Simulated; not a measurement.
# Ti2S2Te2, revPBE0: a self-consistent calculation at fixed positions

Program: an electronic-structure code (development build), plane waves with its own PAW datasets. The cell is a known structure type with other elements put in, then strained and with its atoms displaced. It was generated, and needn't be a real material.

## Input

Lengths are in Å, energies in eV and positions fractional. Keys for the starting density, mixing and convergence are left out.

```yaml
crystal:
  lattice:
    - [-0.001528, 5.25269, -0.000926]
    - [3.578774, -0.00104, -9.6e-05]
    - [1.788795, 2.626954, -6.411001]
  atoms:
    - { symbol: Ti, position: [0.128387, 0.628656, 0.770118] }
    - { symbol: Ti, position: [0.873775, 0.389477, 0.236457] }
    - { symbol: S, position: [0.258301, 0.989381, 0.004448] }
    - { symbol: S, position: [0.74991, 0.040372, 0.978044] }
    - { symbol: Te, position: [0.274465, 0.31167, 0.42022] }
    - { symbol: Te, position: [0.708378, 0.706606, 0.577183] }
kpoints:
  mp_grid: { grid: [2, 3, 2], shift: [0, 0, 0] }
magnetization:
  spin_polarized: false
scf:
  occupations: { method: gaussian, width: 0.2625 }
hamiltonian:
  pseudopotentials: { kind: paw }
  xc: revpbe0
basis:
  ecutwfc: 420
```

## Result

The hybrid ran on the mesh above. Its free energy and density were then corrected to a 4×5×3 mesh, by adding the change that a revPBE run showed between the two meshes.

- Free energy: -20793.4172 eV per cell, -3465.5695 eV per atom (its zero depends on the PAW datasets)
- Valence electrons: 68
- k-points at the start of the run: 8
- Spin: not polarised

Electrons near each atom are the smooth valence density's integral over a sphere (radii in Å: Ti 1.40, S 1.32, Te 1.40). The spheres may overlap, only waves up to 11 Å⁻¹ are summed, and the values aren't ionic charges.

| Atom | Electrons |
|---|---|
| Ti 1 | 10.72 |
| Ti 2 | 10.68 |
| S 3 | 5.30 |
| S 4 | 5.28 |
| Te 5 | 14.20 |
| Te 6 | 14.21 |

Long-wave Fourier components of the smooth valence density, as its integral over the cell times exp(-iG·r), in electrons:

| h k l | d, Å | Re | Im |
|---|---|---|---|
| 0 0 1 | 6.410 | -12.5 | 0.30 |
| 1 0 1 | 4.861 | 6.97 | -0.88 |
| 1 0 0 | 4.860 | 7.87 | -0.36 |
| 0 1 1 | 3.447 | -9.08 | 0.86 |
| 0 1 0 | 3.447 | -12.2 | 0.47 |
| 1 0 2 | 3.316 | 4.90 | 1.32 |
| 1 0 -1 | 3.314 | 3.57 | 0.42 |
| 0 0 2 | 3.205 | 1.95 | 1.43 |
| 1 -1 0 | 2.958 | 3.16 | 1.28 |
| 1 1 1 | 2.957 | 4.67 | 1.28 |
| 0 1 2 | 2.744 | 22.4 | -1.13 |
| 0 1 -1 | 2.744 | 24.8 | -1.72 |
| 1 -1 1 | 2.686 | -16.8 | -1.84 |
| 1 -1 -1 | 2.686 | -16.8 | -1.69 |

This state isn't known to be the ground state.
